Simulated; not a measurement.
# Zn2DySi2, PBE: a self-consistent calculation at fixed positions

Program: an electronic-structure code (development build), plane waves with its own PAW datasets. The cell is a known structure type with other elements put in, then strained and with its atoms displaced. It was generated, and needn't be a real material.

## Input

Lengths are in Å, energies in eV and positions fractional. Keys for the starting density, mixing and convergence are left out.

```yaml
crystal:
  lattice:
    - [-0.000122, 3.986956, 0.00014]
    - [3.988822, -0.000122, -0.000605]
    - [1.995157, 1.993231, -5.315729]
  atoms:
    - { symbol: Zn, position: [0.779347, 0.261891, 0.508045] }
    - { symbol: Zn, position: [0.282256, 0.739564, 0.498537] }
    - { symbol: Dy, position: [0.940428, 0.981704, 0.026155] }
    - { symbol: Si, position: [0.371212, 0.380351, 0.238674] }
    - { symbol: Si, position: [0.600174, 0.616249, 0.760771] }
kpoints:
  mp_grid: { grid: [5, 5, 4], shift: [0.5, 0.5, 0.0] }
magnetization:
  spin_polarized: false
scf:
  occupations: { method: fermi_dirac }
  lower_state_search: "off"
hamiltonian:
  pseudopotentials: { kind: paw }
  xc: pbe
basis:
  ecutwfc: 420
```

## Result

- Free energy: -18513.0079 eV per cell, -3702.6016 eV per atom (its zero depends on the PAW datasets)
- Energy extrapolated to zero smearing: -18512.6406 eV per cell
- Valence electrons: 52
- k-points at the start of the run: 51
- Spin: not polarised

Electrons near each atom are the smooth valence density's integral over a sphere (radii in Å: Zn 1.40, Dy 1.40, Si 1.40). The spheres may overlap, only waves up to 11 Å⁻¹ are summed, and the values aren't ionic charges.

| Atom | Electrons |
|---|---|
| Zn 1 | 11.65 |
| Zn 2 | 11.66 |
| Dy 3 | 17.95 |
| Si 4 | 3.59 |
| Si 5 | 3.57 |

Long-wave Fourier components of the smooth valence density, as its integral over the cell times exp(-iG·r), in electrons:

| h k l | d, Å | Re | Im |
|---|---|---|---|
| 0 0 1 | 5.316 | -4.02 | -2.33 |
| 0 1 1 | 3.735 | 13.8 | -0.80 |
| 0 1 0 | 3.734 | 10.5 | 1.65 |
| 1 0 0 | 3.733 | 10.6 | 5.14 |
| 1 0 1 | 3.733 | 11.3 | 2.91 |
| 1 -1 0 | 2.820 | -2.53 | 6.33 |
| 1 1 1 | 2.820 | -2.65 | 7.61 |
| 0 0 2 | 2.658 | 25.1 | -4.42 |
| 0 1 2 | 2.650 | 10.2 | -2.34 |
| 0 1 -1 | 2.649 | 12.6 | 3.20 |
| 1 0 -1 | 2.649 | 11.4 | 5.91 |
| 1 0 2 | 2.649 | 13.2 | 0.46 |
| 1 -1 -1 | 2.491 | 24.7 | 1.97 |
| 1 1 2 | 2.491 | 25.2 | -1.83 |

This state isn't known to be the ground state.
